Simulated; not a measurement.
# IAg, r2SCAN: a self-consistent calculation at fixed positions

Program: an electronic-structure code (development build), plane waves with its own PAW datasets. The cell matches entry 1509386 of the Crystallography Open Database, at 0.961 times its volume per atom.

## Input

Lengths are in Å, energies in eV and positions fractional. Keys for the starting density, mixing and convergence are left out.

```yaml
crystal:
  lattice:
    - [0.0, 2.99338131, 2.99338131]
    - [2.99338131, 0.0, 2.99338131]
    - [2.99338131, 2.99338131, 0.0]
  atoms:
    - { symbol: I, position: [0.5, 0.5, 0.5] }
    - { symbol: Ag, position: [0.0, 0.0, 0.0] }
kpoints:
  mp_grid: { grid: [5, 5, 5], shift: [0.0, 0.0, 0.0] }
magnetization:
  spin_polarized: false
scf:
  occupations: { method: fermi_dirac }
  lower_state_search: "off"
hamiltonian:
  pseudopotentials: { kind: paw }
  xc: r2scan
basis:
  ecutwfc: 500
```

## Result

- Free energy: -15132.4646 eV per cell, -7566.2323 eV per atom (its zero depends on the PAW datasets)
- Energy extrapolated to zero smearing: -15132.4645 eV per cell
- Valence electrons: 36
- k-points at the start of the run: 10
- Spin: not polarised

Electrons near each atom are the smooth valence density's integral over a sphere (radii in Å: I 1.40, Ag 1.40). The spheres may overlap, only waves up to 11 Å⁻¹ are summed, and the values aren't ionic charges.

| Atom | Electrons |
|---|---|
| I 1 | 15.14 |
| Ag 2 | 17.93 |

Long-wave Fourier components of the smooth valence density, as its integral over the cell times exp(-iG·r), in electrons:

| h k l | d, Å | Re | Im |
|---|---|---|---|
| 0 1 0 | 3.457 | 2.54 | 0.00 |
| 1 0 0 | 3.457 | 2.54 | 0.00 |
| 0 0 1 | 3.457 | 2.54 | 0.00 |
| 1 1 1 | 3.457 | 2.54 | 0.00 |
| 0 1 1 | 2.993 | 22.7 | 0.00 |
| 1 0 1 | 2.993 | 22.7 | 0.00 |
| 1 1 0 | 2.993 | 22.7 | 0.00 |
| 0 1 -1 | 2.117 | 16.1 | 0.00 |
| 1 0 -1 | 2.117 | 16.1 | 0.00 |
| 1 1 2 | 2.117 | 16.1 | 0.00 |
| 1 2 1 | 2.117 | 16.1 | 0.00 |
| 1 -1 0 | 2.117 | 16.1 | 0.00 |
| 2 1 1 | 2.117 | 16.1 | 0.00 |
| 0 2 1 | 1.805 | 1.68 | 0.00 |

This state isn't known to be the ground state.
